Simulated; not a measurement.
# Cs4I3Cl, PBE: a self-consistent calculation at fixed positions

Program: an electronic-structure code (development build), plane waves with its own PAW datasets. The cell is a known structure type with other elements put in, at an estimated volume. It was generated, and needn't be a real material.

## Input

Lengths are in Å, energies in eV and positions fractional. Keys for the starting density, mixing and convergence are left out.

```yaml
crystal:
  lattice:
    - [7.148217, 0.0, 0.0]
    - [0.0, 7.148217, 0.0]
    - [0.0, 0.0, 7.148217]
  atoms:
    - { symbol: Cs, position: [0.0, 0.0, 0.0] }
    - { symbol: Cs, position: [0.5, 0.5, 0.0] }
    - { symbol: Cs, position: [0.5, 0.0, 0.5] }
    - { symbol: Cs, position: [0.0, 0.5, 0.5] }
    - { symbol: I, position: [0.0, 0.5, 0.0] }
    - { symbol: I, position: [0.0, 0.0, 0.5] }
    - { symbol: I, position: [0.5, 0.0, 0.0] }
    - { symbol: Cl, position: [0.5, 0.5, 0.5] }
kpoints:
  mp_grid: { grid: [3, 3, 3], shift: [0.5, 0.5, 0.5] }
magnetization:
  spin_polarized: false
scf:
  occupations: { method: fermi_dirac, width: 0.0189 }
  lower_state_search: "off"
hamiltonian:
  pseudopotentials: { kind: paw }
  xc: pbe
total_charge: 1
basis:
  ecutwfc: 420
```

## Result

- Free energy: -46316.6541 eV per cell, -5789.5818 eV per atom (its zero depends on the PAW datasets)
- Energy extrapolated to zero smearing: -46316.6292 eV per cell
- Valence electrons: 93
- k-points at the start of the run: 4
- Spin: not polarised

Electrons near each atom are the smooth valence density's integral over a sphere (radii in Å: Cs 1.40, I 1.40, Cl 1.28). The spheres may overlap, only waves up to 11 Å⁻¹ are summed, and the values aren't ionic charges.

| Atom | Electrons |
|---|---|
| Cs 1 | 6.71 |
| Cs 2 | 6.70 |
| Cs 3 | 6.70 |
| Cs 4 | 6.70 |
| I 5 | 15.09 |
| I 6 | 15.09 |
| I 7 | 15.09 |
| Cl 8 | 6.14 |

Long-wave Fourier components of the smooth valence density, as its integral over the cell times exp(-iG·r), in electrons:

| h k l | d, Å | Re | Im |
|---|---|---|---|
| 0 0 1 | 7.148 | 8.98 | 0.00 |
| 0 1 0 | 7.148 | 8.98 | 0.00 |
| 1 0 0 | 7.148 | 8.98 | 0.00 |
| 0 1 1 | 5.055 | -8.24 | 0.00 |
| 0 1 -1 | 5.055 | -8.24 | 0.00 |
| 1 0 1 | 5.055 | -8.24 | 0.00 |
| 1 0 -1 | 5.055 | -8.24 | 0.00 |
| 1 1 0 | 5.055 | -8.24 | 0.00 |
| 1 -1 0 | 5.055 | -8.24 | 0.00 |
| 1 1 1 | 4.127 | -23.6 | 0.00 |
| 1 1 -1 | 4.127 | -23.6 | 0.00 |
| 1 -1 1 | 4.127 | -23.6 | 0.00 |
| 1 -1 -1 | 4.127 | -23.6 | 0.00 |
| 0 0 2 | 3.574 | 55.5 | 0.00 |

This state isn't known to be the ground state.
